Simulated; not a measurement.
# Te2Cu2, r2SCAN: a self-consistent calculation at fixed positions

Program: an electronic-structure code (development build), plane waves with its own PAW datasets. The cell is a known structure type with other elements put in, then strained and with its atoms displaced. It was generated, and needn't be a real material.

## Input

Lengths are in Å, energies in eV and positions fractional. Keys for the starting density, mixing and convergence are left out.

```yaml
crystal:
  lattice:
    - [3.030081, 0.04652, -0.011782]
    - [0.060387, 3.935198, -0.009068]
    - [-0.025961, -0.015393, 6.732844]
  atoms:
    - { symbol: Te, position: [0.442283, 0.532323, 0.797017] }
    - { symbol: Cu, position: [0.520399, 0.001704, 0.564523] }
    - { symbol: Cu, position: [0.927366, 0.518626, 0.470734] }
    - { symbol: Te, position: [0.021863, 0.991295, 0.221133] }
kpoints:
  mp_grid: { grid: [6, 5, 3], shift: [0.0, 0.0, 0.0] }
magnetization:
  spin_polarized: false
scf:
  occupations: { method: fermi_dirac }
  lower_state_search: "off"
hamiltonian:
  pseudopotentials: { kind: paw }
  xc: r2scan
basis:
  ecutwfc: 500
```

## Result

- Free energy: -27251.8617 eV per cell, -6812.9654 eV per atom (its zero depends on the PAW datasets)
- Energy extrapolated to zero smearing: -27251.8450 eV per cell
- Valence electrons: 70
- k-points at the start of the run: 46
- Spin: not polarised

Electrons near each atom are the smooth valence density's integral over a sphere (radii in Å: Te 1.40, Cu 1.40). The spheres may overlap, only waves up to 11 Å⁻¹ are summed, and the values aren't ionic charges.

| Atom | Electrons |
|---|---|
| Te 1 | 14.23 |
| Cu 2 | 18.85 |
| Cu 3 | 18.81 |
| Te 4 | 14.16 |

Long-wave Fourier components of the smooth valence density, as its integral over the cell times exp(-iG·r), in electrons:

| h k l | d, Å | Re | Im |
|---|---|---|---|
| 0 0 1 | 6.733 | -27.3 | 3.40 |
| 0 1 0 | 3.934 | 0.32 | 4.63 |
| 0 1 -1 | 3.403 | 0.84 | 10.0 |
| 0 1 1 | 3.390 | -1.25 | -11.8 |
| 0 0 2 | 3.366 | 6.67 | -3.52 |
| 1 0 0 | 3.029 | -0.85 | 3.70 |
| 1 0 -1 | 2.770 | -2.63 | 15.3 |
| 1 0 1 | 2.754 | 1.79 | -32.9 |
| 0 1 -2 | 2.563 | -2.76 | 21.4 |
| 0 1 2 | 2.552 | -5.56 | -22.1 |
| 1 1 0 | 2.436 | -10.1 | -1.96 |
| 1 -1 0 | 2.365 | -10.0 | -2.90 |
| 1 1 -1 | 2.297 | 29.6 | 5.76 |
| 1 1 1 | 2.284 | 23.3 | -0.26 |

This state isn't known to be the ground state.
